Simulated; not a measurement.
# Pb4Br8, PBE: a self-consistent calculation at fixed positions

Program: an electronic-structure code (development build), plane waves with its own PAW datasets. The cell is strained, with displaced atoms. It was generated, and needn't be a real material.

## Input

Lengths are in Å, energies in eV and positions fractional. Keys for the starting density, mixing and convergence are left out.

```yaml
crystal:
  lattice:
    - [9.71127, 0.015039, -0.103589]
    - [0.012818, 8.30797, 0.131642]
    - [-0.052167, 0.077781, 4.736036]
  atoms:
    - { symbol: Pb, position: [0.087261, 0.265206, 0.233162] }
    - { symbol: Pb, position: [0.921054, 0.740362, 0.738019] }
    - { symbol: Pb, position: [0.59365, 0.226794, 0.72919] }
    - { symbol: Pb, position: [0.415635, 0.762023, 0.245245] }
    - { symbol: Br, position: [0.072643, 0.851944, 0.258414] }
    - { symbol: Br, position: [0.937965, 0.141665, 0.754674] }
    - { symbol: Br, position: [0.575783, 0.636778, 0.753668] }
    - { symbol: Br, position: [0.429127, 0.368201, 0.264055] }
    - { symbol: Br, position: [0.830729, 0.483257, 0.2439] }
    - { symbol: Br, position: [0.176179, 0.50349, 0.742721] }
    - { symbol: Br, position: [0.318552, 0.025922, 0.747502] }
    - { symbol: Br, position: [0.67768, 0.982195, 0.246536] }
kpoints:
  mp_grid: { grid: [2, 2, 4], shift: [0.0, 0.0, 0.0] }
magnetization:
  spin_polarized: false
scf:
  occupations: { method: fermi_dirac }
  lower_state_search: "off"
hamiltonian:
  pseudopotentials: { kind: paw }
  xc: pbe
basis:
  ecutwfc: 420
```

## Result

- Free energy: -69901.5780 eV per cell, -5825.1315 eV per atom (its zero depends on the PAW datasets)
- Energy extrapolated to zero smearing: -69901.5780 eV per cell
- Valence electrons: 112
- k-points at the start of the run: 12
- Spin: not polarised

Electrons near each atom are the smooth valence density's integral over a sphere (radii in Å: Pb 1.40, Br 1.40). The spheres may overlap, only waves up to 11 Å⁻¹ are summed, and the values aren't ionic charges.

| Atom | Electrons |
|---|---|
| Pb 1 | 11.75 |
| Pb 2 | 11.74 |
| Pb 3 | 11.72 |
| Pb 4 | 11.72 |
| Br 5 | 6.07 |
| Br 6 | 6.07 |
| Br 7 | 6.05 |
| Br 8 | 6.05 |
| Br 9 | 6.03 |
| Br 10 | 6.03 |
| Br 11 | 6.02 |
| Br 12 | 6.02 |

Long-wave Fourier components of the smooth valence density, as the integral over the cell of the density times exp(-iG·r), in electrons:

| h k l | d, Å | Re | Im |
|---|---|---|---|
| 1 0 0 | 9.710 | 1.19 | -0.37 |
| 0 1 0 | 8.305 | 0.06 | -0.45 |
| 1 1 0 | 6.322 | -0.94 | 0.37 |
| 1 -1 0 | 6.300 | -0.51 | 0.94 |
| 2 0 0 | 4.855 | 20.4 | -1.59 |
| 0 0 1 | 4.733 | -1.17 | -0.03 |
| 1 0 -1 | 4.292 | 12.6 | -1.58 |
| 1 0 1 | 4.219 | -10.2 | -0.12 |
| 2 1 0 | 4.198 | -22.1 | 1.11 |
| 2 -1 0 | 4.184 | 21.3 | -2.67 |
| 0 1 1 | 4.171 | 0.95 | 1.05 |
| 0 2 0 | 4.152 | -23.5 | -0.41 |
| 0 1 -1 | 4.056 | -0.92 | -1.29 |
| 1 -1 -1 | 3.857 | -19.8 | 2.76 |

This state isn't known to be the ground state.
